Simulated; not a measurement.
# Lu2V2O8, PBE +U: a self-consistent calculation at fixed positions

Program: an electronic-structure code (development build), plane waves with its own PAW datasets. The cell matches entry 9013528 of the Crystallography Open Database, at 0.989 times its volume per atom.

## Input

Lengths are in Å, energies in eV and positions fractional. Keys for the starting density, mixing and convergence are left out.

```yaml
crystal:
  lattice:
    - [-3.51122343, 3.51122343, 3.13976451]
    - [3.51122343, -3.51122343, 3.13976451]
    - [3.51122343, 3.51122343, -3.13976451]
  atoms:
    - { symbol: Lu, position: [0.875, 0.125, 0.75] }
    - { symbol: Lu, position: [0.125, 0.875, 0.25] }
    - { symbol: V, position: [0.625, 0.375, 0.25] }
    - { symbol: V, position: [0.375, 0.625, 0.75] }
    - { symbol: O, position: [0.6482, 0.21, 0.4382] }
    - { symbol: O, position: [0.21, 0.2718, 0.5618] }
    - { symbol: O, position: [0.2718, 0.21, 0.0618] }
    - { symbol: O, position: [0.21, 0.6482, 0.9382] }
    - { symbol: O, position: [0.3518, 0.79, 0.5618] }
    - { symbol: O, position: [0.79, 0.3518, 0.0618] }
    - { symbol: O, position: [0.7282, 0.79, 0.9382] }
    - { symbol: O, position: [0.79, 0.7282, 0.4382] }
kpoints:
  mp_grid: { grid: [4, 4, 4], shift: [0.5, 0.5, 0.5] }
magnetization:
  spin_polarized: true
scf:
  occupations: { method: fermi_dirac }
hamiltonian:
  pseudopotentials: { kind: paw }
  xc: pbe
  hubbard:
    projectors: all-electron-ortho-atomic
    sites: [{ species: V, l: d, u_eff: 1.18 }]
basis:
  ecutwfc: 420
```

## Result

- Free energy: -39842.3051 eV per cell, -3320.1921 eV per atom (its zero depends on the PAW datasets)
- Energy extrapolated to zero smearing: -39842.3051 eV per cell
- Valence electrons: 124
- k-points at the start of the run: 11
- Spin: collinear, with every site's spin moment under 0.01 μB

Electrons near each atom are the smooth valence density's integral over a sphere (radii in Å: Lu 1.40, V 1.40, O 0.95). The spheres may overlap, only waves up to 11 Å⁻¹ are summed, and the values aren't ionic charges.

| Atom | Electrons |
|---|---|
| Lu 1 | 22.90 |
| Lu 2 | 22.90 |
| V 3 | 15.31 |
| V 4 | 15.31 |
| O 5 | 5.78 |
| O 6 | 5.78 |
| O 7 | 5.78 |
| O 8 | 5.78 |
| O 9 | 5.78 |
| O 10 | 5.78 |
| O 11 | 5.78 |
| O 12 | 5.78 |

Long-wave Fourier components of the smooth valence density, as its integral over the cell times exp(-iG·r), in electrons:

| h k l | d, Å | Re | Im |
|---|---|---|---|
| 0 1 -1 | 4.681 | -12.2 | 0.00 |
| 1 0 0 | 4.681 | 12.2 | 0.00 |
| 1 0 -1 | 4.681 | 12.2 | 0.00 |
| 0 1 0 | 4.681 | 12.2 | 0.00 |
| 1 -1 1 | 3.511 | -60.7 | 0.00 |
| 1 -1 -1 | 3.511 | 60.7 | 0.00 |
| 0 1 1 | 2.809 | 2.98 | 0.00 |
| 0 1 -2 | 2.809 | -2.98 | 0.00 |
| 1 0 1 | 2.809 | -2.98 | 0.00 |
| 1 0 -2 | 2.809 | -2.98 | 0.00 |
| 2 -1 0 | 2.809 | -2.98 | 0.00 |
| 2 -1 -1 | 2.809 | 2.98 | 0.00 |
| 1 -2 0 | 2.809 | -2.98 | 0.00 |
| 1 -2 1 | 2.809 | -2.98 | 0.00 |

This state isn't known to be the ground state.
